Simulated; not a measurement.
# Pd2InY, a composed functional: a self-consistent calculation at fixed positions

Program: an electronic-structure code (development build), plane waves with its own PAW datasets. The cell is a known structure type with other elements put in, at an estimated volume. It was generated, and needn't be a real material.

## Input

Lengths are in Å, energies in eV and positions fractional. Keys for the starting density, mixing and convergence are left out.

```yaml
crystal:
  lattice:
    - [0.0, 3.363751, 3.363751]
    - [3.363751, 0.0, 3.363751]
    - [3.363751, 3.363751, 0.0]
  atoms:
    - { symbol: Pd, position: [0.25, 0.25, 0.25] }
    - { symbol: Pd, position: [0.75, 0.75, 0.75] }
    - { symbol: In, position: [0.0, 0.0, 0.0] }
    - { symbol: "Y", position: [0.5, 0.5, 0.5] }
kpoints:
  mp_grid: { grid: [5, 5, 5], shift: [0.0, 0.0, 0.0] }
magnetization:
  spin_polarized: false
scf:
  occupations: { method: fermi_dirac }
  lower_state_search: "off"
hamiltonian:
  pseudopotentials: { kind: paw }
  xc: { exchange: r2scan, correlation: pbe }
basis:
  ecutwfc: 500
```

## Result

- Free energy: -23444.7420 eV per cell, -5861.1855 eV per atom (its zero depends on the PAW datasets)
- Energy extrapolated to zero smearing: -23444.7042 eV per cell
- Valence electrons: 60
- k-points at the start of the run: 10
- Spin: not polarised

Electrons near each atom are the smooth valence density's integral over a sphere (radii in Å: Pd 1.40, In 1.40, Y 1.40). The spheres may overlap, only waves up to 11 Å⁻¹ are summed, and the values aren't ionic charges.

| Atom | Electrons |
|---|---|
| Pd 1 | 17.36 |
| Pd 2 | 17.36 |
| In 3 | 11.53 |
| Y 4 | 8.92 |

Long-wave Fourier components of the smooth valence density, as its integral over the cell times exp(-iG·r), in electrons:

| h k l | d, Å | Re | Im |
|---|---|---|---|
| 1 1 1 | 3.884 | 2.43 | 0.00 |
| 0 0 1 | 3.884 | 2.43 | 0.00 |
| 0 1 0 | 3.884 | 2.43 | 0.00 |
| 1 0 0 | 3.884 | 2.43 | 0.00 |
| 0 1 1 | 3.364 | -11.2 | 0.00 |
| 1 0 1 | 3.364 | -11.2 | 0.00 |
| 1 1 0 | 3.364 | -11.2 | 0.00 |
| 1 1 2 | 2.378 | 28.4 | 0.00 |
| 1 -1 0 | 2.378 | 28.4 | 0.00 |
| 0 1 -1 | 2.378 | 28.4 | 0.00 |
| 1 0 -1 | 2.378 | 28.4 | 0.00 |
| 1 2 1 | 2.378 | 28.4 | 0.00 |
| 2 1 1 | 2.378 | 28.4 | 0.00 |
| 1 2 2 | 2.028 | 1.93 | 0.00 |

This state isn't known to be the ground state.
